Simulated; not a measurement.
# Rb3KCl4, PBE: a self-consistent calculation at fixed positions

Program: an electronic-structure code (development build), plane waves with its own PAW datasets. The cell is a crystal's, with a point defect. It was generated, and needn't be a real material.

## Input

Lengths are in Å, energies in eV and positions fractional. Keys for the starting density, mixing and convergence are left out.

```yaml
crystal:
  lattice:
    - [-3.543694, 6.620624, 3.402699]
    - [3.45851, -3.42868, 6.956951]
    - [3.290196, 3.198924, -0.030722]
  atoms:
    - { symbol: Rb, position: [0.998973, 0.002973, 0.008171] }
    - { symbol: K, position: [0.995087, 0.489078, 0.502635] }
    - { symbol: Rb, position: [0.495605, 0.751692, 0.751974] }
    - { symbol: Rb, position: [0.503609, 0.253506, 0.236376] }
    - { symbol: Cl, position: [0.250795, 0.378176, 0.887638] }
    - { symbol: Cl, position: [0.255331, 0.868137, 0.389029] }
    - { symbol: Cl, position: [0.741347, 0.11916, 0.662] }
    - { symbol: Cl, position: [0.74495, 0.618981, 0.105067] }
kpoints:
  mp_grid: { grid: [3, 2, 4], shift: [0.5, 0.0, 0.0] }
magnetization:
  spin_polarized: false
scf:
  occupations: { method: gaussian, width: 0.0713 }
  lower_state_search: "off"
hamiltonian:
  pseudopotentials: { kind: paw }
  xc: pbe
basis:
  ecutwfc: 420
```

## Result

- Free energy: -15673.3407 eV per cell, -1959.1676 eV per atom (its zero depends on the PAW datasets)
- Energy extrapolated to zero smearing: -15673.3407 eV per cell
- Valence electrons: 64
- k-points at the start of the run: 14
- Spin: not polarised

Electrons near each atom are the smooth valence density's integral over a sphere (radii in Å: Rb 1.40, K 1.40, Cl 1.28). The spheres may overlap, only waves up to 11 Å⁻¹ are summed, and the values aren't ionic charges.

| Atom | Electrons |
|---|---|
| Rb 1 | 7.45 |
| K 2 | 7.79 |
| Rb 3 | 7.45 |
| Rb 4 | 7.45 |
| Cl 5 | 6.20 |
| Cl 6 | 6.21 |
| Cl 7 | 6.21 |
| Cl 8 | 6.20 |

Long-wave Fourier components of the smooth valence density, as its integral over the cell times exp(-iG·r), in electrons:

| h k l | d, Å | Re | Im |
|---|---|---|---|
| 0 1 0 | 8.372 | -0.57 | -0.39 |
| 1 0 0 | 7.872 | -0.63 | 0.24 |
| 1 -1 0 | 6.285 | -1.09 | 0.76 |
| 1 1 0 | 5.308 | 0.09 | -0.58 |
| 0 0 1 | 4.440 | 1.44 | 1.13 |
| 1 0 1 | 4.369 | -1.91 | 1.02 |
| 0 2 0 | 4.186 | 1.04 | 1.04 |
| 0 1 1 | 4.001 | 0.04 | -0.43 |
| 1 -2 0 | 3.983 | 3.26 | 0.70 |
| 1 -1 1 | 3.949 | 1.28 | -1.02 |
| 2 0 0 | 3.936 | 3.30 | 0.04 |
| 0 1 -1 | 3.848 | 3.49 | -1.64 |
| 2 -1 0 | 3.817 | 0.40 | 0.45 |
| 1 1 1 | 3.801 | 3.47 | 1.01 |

This state isn't known to be the ground state.
